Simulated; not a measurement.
# OsI2, PBE: a self-consistent calculation at fixed positions

Program: an electronic-structure code (development build), plane waves with its own PAW datasets. The cell is a known structure type with other elements put in, then strained and with its atoms displaced. It was generated, and needn't be a real material.

## Input

Lengths are in Å, energies in eV and positions fractional. Keys for the starting density, mixing and convergence are left out.

```yaml
crystal:
  lattice:
    - [4.223483, -0.022568, 0.004713]
    - [-2.131286, 3.672305, 0.006312]
    - [0.007727, 0.01641, 6.990587]
  atoms:
    - { symbol: Os, position: [0.005586, 0.033243, 0.982542] }
    - { symbol: I, position: [0.360306, 0.661668, 0.254382] }
    - { symbol: I, position: [0.708399, 0.382217, 0.724062] }
kpoints:
  mp_grid: { grid: [5, 5, 3], shift: [0.0, 0.0, 0.0] }
magnetization:
  spin_polarized: false
scf:
  occupations: { method: fermi_dirac }
  lower_state_search: "off"
hamiltonian:
  pseudopotentials: { kind: paw }
  xc: pbe
basis:
  ecutwfc: 420
```

## Result

- Free energy: -26406.9347 eV per cell, -8802.3116 eV per atom (its zero depends on the PAW datasets)
- Energy extrapolated to zero smearing: -26406.8877 eV per cell
- Valence electrons: 50
- k-points at the start of the run: 38
- Spin: not polarised

Electrons near each atom are the smooth valence density's integral over a sphere (radii in Å: Os 1.40, I 1.40). The spheres may overlap, only waves up to 11 Å⁻¹ are summed, and the values aren't ionic charges.

| Atom | Electrons |
|---|---|
| Os 1 | 14.26 |
| I 2 | 14.96 |
| I 3 | 14.95 |

Long-wave Fourier components of the smooth valence density, as the integral over the cell of the density times exp(-iG·r), in electrons:

| h k l | d, Å | Re | Im |
|---|---|---|---|
| 0 0 1 | 6.990 | 11.3 | 1.35 |
| 1 -1 0 | 3.675 | 1.50 | 2.59 |
| 0 1 0 | 3.661 | -4.28 | -0.17 |
| 1 0 0 | 3.642 | 0.24 | 1.92 |
| 0 0 2 | 3.495 | -11.9 | -0.71 |
| 1 -1 -1 | 3.254 | -8.97 | 3.41 |
| 1 -1 1 | 3.253 | 29.8 | 2.55 |
| 0 1 1 | 3.249 | 27.4 | -2.19 |
| 0 1 -1 | 3.237 | -5.56 | 0.01 |
| 1 0 1 | 3.235 | -8.11 | 3.43 |
| 1 0 -1 | 3.224 | 28.5 | -6.92 |
| 0 1 2 | 2.534 | 15.5 | 0.05 |
| 1 -1 -2 | 2.533 | 16.8 | -2.36 |
| 1 -1 2 | 2.532 | 10.3 | 3.08 |

This state isn't known to be the ground state.
